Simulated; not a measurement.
# In2Cd2I2Se4, a composed functional: a self-consistent calculation at fixed positions

Program: an electronic-structure code (development build), plane waves with its own PAW datasets. The cell is a known structure type with other elements put in, at an estimated volume. It was generated, and needn't be a real material.

## Input

Lengths are in Å, energies in eV and positions fractional. Keys for the starting density, mixing and convergence are left out.

```yaml
crystal:
  lattice:
    - [0.0, 4.183879, 0.0]
    - [6.81627, -2.09194, 0.0]
    - [0.156247, 0.0, -10.172056]
  atoms:
    - { symbol: In, position: [0.28679, 0.57358, 0.31286] }
    - { symbol: In, position: [0.71321, 0.42642, 0.68714] }
    - { symbol: Cd, position: [0.0, 0.0, 0.5] }
    - { symbol: Cd, position: [0.0, 0.0, 0.0] }
    - { symbol: I, position: [0.36088, 0.72176, 0.9234] }
    - { symbol: I, position: [0.63912, 0.27824, 0.0766] }
    - { symbol: Se, position: [0.92128, 0.84256, 0.25835] }
    - { symbol: Se, position: [0.07872, 0.15744, 0.74165] }
    - { symbol: Se, position: [0.35803, 0.71606, 0.55798] }
    - { symbol: Se, position: [0.64197, 0.28394, 0.44202] }
kpoints:
  mp_grid: { grid: [5, 3, 2], shift: [0.0, 0.0, 0.0] }
magnetization:
  spin_polarized: false
scf:
  occupations: { method: fermi_dirac }
  lower_state_search: "off"
hamiltonian:
  pseudopotentials: { kind: paw }
  xc: { exchange: r2scan, correlation: pbesol }
basis:
  ecutwfc: 500
```

## Result

- Free energy: -64812.5844 eV per cell, -6481.2584 eV per atom (its zero depends on the PAW datasets)
- Energy extrapolated to zero smearing: -64812.5633 eV per cell
- Valence electrons: 164
- k-points at the start of the run: 16
- Spin: not polarised

Electrons near each atom are the smooth valence density's integral over a sphere (radii in Å: In 1.40, Cd 1.40, I 1.40, Se 1.40). The spheres may overlap, only waves up to 11 Å⁻¹ are summed, and the values aren't ionic charges.

| Atom | Electrons |
|---|---|
| In 1 | 11.14 |
| In 2 | 11.14 |
| Cd 3 | 18.58 |
| Cd 4 | 18.56 |
| I 5 | 15.13 |
| I 6 | 15.13 |
| Se 7 | 15.00 |
| Se 8 | 15.00 |
| Se 9 | 15.00 |
| Se 10 | 15.00 |

Long-wave Fourier components of the smooth valence density, as its integral over the cell times exp(-iG·r), in electrons:

| h k l | d, Å | Re | Im |
|---|---|---|---|
| 0 0 1 | 10.172 | -11.2 | 0.00 |
| 0 1 0 | 6.816 | 20.8 | 0.00 |
| 0 1 1 | 5.703 | 17.2 | 0.00 |
| 0 1 -1 | 5.622 | -1.79 | 0.00 |
| 0 0 2 | 5.086 | 28.7 | 0.00 |
| 0 1 2 | 4.106 | 10.7 | 0.00 |
| 0 1 -2 | 4.046 | 34.0 | 0.00 |
| 1 0 0 | 4.000 | 17.4 | 0.00 |
| 1 -1 0 | 4.000 | 17.4 | 0.00 |
| 1 -1 -1 | 3.728 | 12.6 | 0.00 |
| 1 0 1 | 3.728 | 12.6 | 0.00 |
| 1 0 -1 | 3.717 | -10.0 | 0.00 |
| 1 -1 1 | 3.717 | -10.0 | 0.00 |
| 0 2 0 | 3.408 | -13.1 | 0.00 |

This state isn't known to be the ground state.
